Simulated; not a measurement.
# Eu2Cl4, r2SCAN +U: a self-consistent calculation at fixed positions

Program: an electronic-structure code (development build), plane waves with its own PAW datasets. The cell is a known structure type with other elements put in, at an estimated volume. It was generated, and needn't be a real material.

## Input

Lengths are in Å, energies in eV and positions fractional. Keys for the starting density, mixing and convergence are left out.

```yaml
crystal:
  lattice:
    - [3.43623409, 3.43623409, 0.0]
    - [-3.43623409, 3.43623409, 0.0]
    - [0.0, 0.0, 6.87246818]
  atoms:
    - { symbol: Eu, position: [0.0, 0.0, 0.0], spin: 7.0 }
    - { symbol: Eu, position: [0.5, 0.5, 0.5], spin: 7.0 }
    - { symbol: Cl, position: [0.5, 0.0, 0.25] }
    - { symbol: Cl, position: [0.0, 0.5, 0.75] }
    - { symbol: Cl, position: [0.5, 0.0, 0.75] }
    - { symbol: Cl, position: [0.0, 0.5, 0.25] }
kpoints:
  mp_grid: { grid: [4, 4, 3], shift: [0.5, 0.5, 0.0] }
magnetization:
  spin_polarized: true
scf:
  occupations: { method: fermi_dirac, width: 0.0346 }
hamiltonian:
  pseudopotentials: { kind: paw }
  xc: r2scan
  hubbard:
    projectors: all-electron-ortho-atomic
    sites: [{ species: Eu, l: f, u_eff: 2.54 }]
basis:
  ecutwfc: 500
```

## Result

- Free energy: -21910.8789 eV per cell, -3651.8131 eV per atom (its zero depends on the PAW datasets)
- Energy extrapolated to zero smearing: -21910.8789 eV per cell
- Valence electrons: 62
- k-points at the start of the run: 6
- Spin: collinear
- Total spin moment of the cell: about 14.0 μB

Electrons near each atom are the smooth valence density's integral over a sphere (radii in Å: Eu 1.40, Cl 1.28). The spheres may overlap, only waves up to 11 Å⁻¹ are summed, and the values aren't ionic charges. The spin moments are the program's own, from other spheres that don't overlap.

| Atom | Electrons | Spin moment, μB |
|---|---|---|
| Eu 1 | 14.80 | 6.91 |
| Eu 2 | 14.80 | 6.91 |
| Cl 3 | 6.29 | -0.02 |
| Cl 4 | 6.29 | -0.02 |
| Cl 5 | 6.29 | -0.02 |
| Cl 6 | 6.29 | -0.02 |

Long-wave Fourier components of the smooth valence density, as the integral over the cell of the density times exp(-iG·r), in electrons:

| h k l | d, Å | Re | Im |
|---|---|---|---|
| 0 1 1 | 3.968 | 23.9 | 0.00 |
| 0 1 -1 | 3.968 | 23.9 | 0.00 |
| 1 0 1 | 3.968 | 23.9 | 0.00 |
| 1 0 -1 | 3.968 | 23.9 | 0.00 |
| 0 0 2 | 3.436 | 4.90 | 0.00 |
| 1 1 0 | 3.436 | 4.90 | 0.00 |
| 1 -1 0 | 3.436 | 4.90 | 0.00 |
| 0 2 0 | 2.430 | 25.7 | 0.00 |
| 1 1 2 | 2.430 | 25.7 | 0.00 |
| 1 1 -2 | 2.430 | 25.7 | 0.00 |
| 1 -1 2 | 2.430 | 25.7 | 0.00 |
| 1 -1 -2 | 2.430 | 25.7 | 0.00 |
| 2 0 0 | 2.430 | 25.7 | 0.00 |
| 0 1 3 | 2.072 | 12.9 | 0.00 |

This state isn't known to be the ground state.
